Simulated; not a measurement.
# Cr2Cl4, PBE: a self-consistent calculation at fixed positions

Program: an electronic-structure code (development build), plane waves with its own PAW datasets. The cell is disordered. It was generated, and needn't be a real material.

## Input

Lengths are in Å, energies in eV and positions fractional. Keys for the starting density, mixing and convergence are left out.

```yaml
crystal:
  lattice:
    - [5.878683, 0.168811, 0.094697]
    - [0.156147, 4.989834, -0.836539]
    - [0.080221, -0.021741, 5.280828]
  atoms:
    - { symbol: Cr, position: [0.191962, 0.653498, 0.726781], spin: -2.34 }
    - { symbol: Cr, position: [0.434809, 0.944881, 0.275845], spin: -2.34 }
    - { symbol: Cl, position: [0.943349, 0.783762, 0.25525] }
    - { symbol: Cl, position: [0.693904, 0.500367, 0.563448] }
    - { symbol: Cl, position: [0.675783, 0.041119, 0.78371] }
    - { symbol: Cl, position: [0.043898, 0.242858, 0.053285] }
kpoints:
  mp_grid: { grid: [3, 4, 4], shift: [0.0, 0.5, 0.5] }
magnetization:
  spin_polarized: true
scf:
  occupations: { method: gaussian, width: 0.011 }
  lower_state_search: "off"
hamiltonian:
  pseudopotentials: { kind: paw }
  xc: pbe
basis:
  ecutwfc: 420
```

## Result

- Free energy: -11070.8205 eV per cell, -1845.1368 eV per atom (its zero depends on the PAW datasets)
- Valence electrons: 56
- Spin: collinear
- Total spin moment of the cell: about -8.0 μB

Electrons near each atom are the smooth valence density's integral over a sphere (radii in Å: Cr 1.40, Cl 1.28). The spheres may overlap, only waves up to 11 Å⁻¹ are summed, and the values aren't ionic charges. The spin moments are the program's own, from other spheres that don't overlap.

| Atom | Electrons | Spin moment, μB |
|---|---|---|
| Cr 1 | 12.52 | -4.23 |
| Cr 2 | 12.52 | -4.20 |
| Cl 3 | 6.10 | 0.26 |
| Cl 4 | 6.07 | 0.33 |
| Cl 5 | 6.08 | 0.31 |
| Cl 6 | 6.08 | 0.25 |

Long-wave Fourier components of the smooth valence density, as the integral over the cell of the density times exp(-iG·r), in electrons:

| h k l | d, Å | Re | Im |
|---|---|---|---|
| 1 0 0 | 5.867 | -0.34 | -5.01 |
| 0 0 1 | 5.201 | -2.44 | 0.27 |
| 0 1 0 | 4.979 | 5.57 | 12.0 |
| 1 0 1 | 3.975 | 7.33 | 2.44 |
| 0 1 -1 | 3.950 | 5.64 | 7.64 |
| 1 1 0 | 3.920 | -2.83 | 1.71 |
| 1 0 -1 | 3.815 | 4.92 | -7.15 |
| 1 -1 0 | 3.684 | -18.1 | 1.42 |
| 0 1 1 | 3.324 | 2.71 | -19.3 |
| 1 1 -1 | 3.305 | 12.4 | -12.7 |
| 1 -1 1 | 3.249 | -4.12 | 3.02 |
| 1 1 1 | 2.981 | -15.4 | 12.7 |
| 2 0 0 | 2.934 | 0.31 | -3.96 |
| 1 -1 -1 | 2.811 | 7.73 | 9.21 |

This state isn't known to be the ground state.
